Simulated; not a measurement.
# As4Cu2Ho2, PBE: a self-consistent calculation at fixed positions

Program: an electronic-structure code (development build), plane waves with its own PAW datasets. The cell matches entry 1531901 of the Crystallography Open Database, at 1.020 times its volume per atom.

## Input

Lengths are in Å, energies in eV and positions fractional. Keys for the starting density, mixing and convergence are left out.

```yaml
crystal:
  lattice:
    - [3.900031, 0.0, 0.0]
    - [0.0, 3.900031, 0.0]
    - [0.0, 0.0, 9.893033]
  atoms:
    - { symbol: As, position: [0.75, 0.25, 0.0] }
    - { symbol: As, position: [0.25, 0.75, 0.0] }
    - { symbol: As, position: [0.25, 0.25, 0.66203] }
    - { symbol: As, position: [0.75, 0.75, 0.33797] }
    - { symbol: Cu, position: [0.75, 0.25, 0.5] }
    - { symbol: Cu, position: [0.25, 0.75, 0.5] }
    - { symbol: Ho, position: [0.25, 0.25, 0.23719] }
    - { symbol: Ho, position: [0.75, 0.75, 0.76281] }
kpoints:
  mp_grid: { grid: [5, 5, 2], shift: [0.0, 0.0, 0.0] }
magnetization:
  spin_polarized: false
scf:
  occupations: { method: fermi_dirac }
  lower_state_search: "off"
hamiltonian:
  pseudopotentials: { kind: paw }
  xc: pbe
basis:
  ecutwfc: 420
```

## Result

- Free energy: -55314.8947 eV per cell, -6914.3618 eV per atom (its zero depends on the PAW datasets)
- Energy extrapolated to zero smearing: -55314.2436 eV per cell
- Valence electrons: 140
- k-points at the start of the run: 12
- Spin: not polarised

Electrons near each atom are the smooth valence density's integral over a sphere (radii in Å: As 1.40, Cu 1.40, Ho 1.40). The spheres may overlap, only waves up to 11 Å⁻¹ are summed, and the values aren't ionic charges.

| Atom | Electrons |
|---|---|
| As 1 | 14.00 |
| As 2 | 14.00 |
| As 3 | 14.29 |
| As 4 | 14.29 |
| Cu 5 | 18.66 |
| Cu 6 | 18.66 |
| Ho 7 | 18.98 |
| Ho 8 | 18.98 |

Long-wave Fourier components of the smooth valence density, as its integral over the cell times exp(-iG·r), in electrons:

| h k l | d, Å | Re | Im |
|---|---|---|---|
| 0 0 1 | 9.893 | -20.1 | 0.00 |
| 0 0 2 | 4.947 | 13.7 | 0.00 |
| 0 1 1 | 3.628 | -11.1 | 0.00 |
| 0 1 -1 | 3.628 | 11.1 | 0.00 |
| 1 0 1 | 3.628 | -11.1 | 0.00 |
| 1 0 -1 | 3.628 | 11.1 | 0.00 |
| 0 0 3 | 3.298 | 5.23 | 0.00 |
| 0 1 2 | 3.063 | -22.6 | 0.00 |
| 0 1 -2 | 3.063 | 22.6 | 0.00 |
| 1 0 2 | 3.063 | -22.6 | 0.00 |
| 1 0 -2 | 3.063 | 22.6 | 0.00 |
| 1 1 0 | 2.758 | 2.48 | 0.00 |
| 1 -1 0 | 2.758 | -2.48 | 0.00 |
| 1 1 1 | 2.656 | -1.28 | 0.00 |

This state isn't known to be the ground state.
